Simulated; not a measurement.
# SbI4Bi3, a composed functional: a self-consistent calculation at fixed positions

Program: an electronic-structure code (development build), plane waves with its own PAW datasets. The cell is a known structure type with other elements put in, at an estimated volume. It was generated, and needn't be a real material.

## Input

Lengths are in Å, energies in eV and positions fractional. Keys for the starting density, mixing and convergence are left out.

```yaml
crystal:
  lattice:
    - [0.0, 6.881065, 0.0]
    - [6.881065, 0.0, 0.0]
    - [3.440532, 3.440532, -6.881065]
  atoms:
    - { symbol: Sb, position: [0.0, 0.0, 0.0] }
    - { symbol: I, position: [0.375, 0.375, 0.75] }
    - { symbol: I, position: [0.625, 0.125, 0.25] }
    - { symbol: I, position: [0.875, 0.875, 0.75] }
    - { symbol: I, position: [0.125, 0.625, 0.25] }
    - { symbol: Bi, position: [0.75, 0.25, 0.5] }
    - { symbol: Bi, position: [0.25, 0.75, 0.5] }
    - { symbol: Bi, position: [0.5, 0.5, 0.0] }
kpoints:
  mp_grid: { grid: [3, 3, 3], shift: [0.0, 0.0, 0.0] }
magnetization:
  spin_polarized: false
scf:
  occupations: { method: cold, width: 0.0866 }
  lower_state_search: "off"
hamiltonian:
  pseudopotentials: { kind: paw }
  xc: { exchange: { b88: 0.79, rpw86: 0.21 }, correlation: lyp }
basis:
  ecutwfc: 420
```

## Result

- Free energy: -73950.7520 eV per cell, -9243.8440 eV per atom (its zero depends on the PAW datasets)
- Energy extrapolated to zero smearing: -73950.7521 eV per cell
- Valence electrons: 128
- k-points at the start of the run: 6
- Spin: not polarised

Electrons near each atom are the smooth valence density's integral over a sphere (radii in Å: Sb 1.40, I 1.40, Bi 1.40). The spheres may overlap, only waves up to 11 Å⁻¹ are summed, and the values aren't ionic charges.

| Atom | Electrons |
|---|---|
| Sb 1 | 13.05 |
| I 2 | 15.11 |
| I 3 | 15.11 |
| I 4 | 15.11 |
| I 5 | 15.11 |
| Bi 6 | 12.84 |
| Bi 7 | 12.84 |
| Bi 8 | 12.84 |

Long-wave Fourier components of the smooth valence density, as its integral over the cell times exp(-iG·r), in electrons:

| h k l | d, Å | Re | Im |
|---|---|---|---|
| 0 0 1 | 6.881 | 0.31 | 0.00 |
| 0 1 0 | 6.155 | 0.38 | 0.00 |
| 0 1 1 | 6.155 | 0.38 | 0.00 |
| 1 0 0 | 6.155 | 0.38 | 0.00 |
| 1 0 1 | 6.155 | 0.38 | 0.00 |
| 1 1 1 | 4.866 | 0.54 | 0.00 |
| 1 -1 0 | 4.866 | 0.54 | 0.00 |
| 1 1 2 | 3.973 | 41.0 | -49.2 |
| 1 1 0 | 3.973 | 41.0 | 49.2 |
| 1 -1 1 | 3.973 | 41.0 | 49.2 |
| 1 -1 -1 | 3.973 | 41.0 | -49.2 |
| 0 1 2 | 3.817 | 0.74 | 0.00 |
| 0 1 -1 | 3.817 | 0.74 | 0.00 |
| 1 0 2 | 3.817 | 0.74 | 0.00 |

This state isn't known to be the ground state.
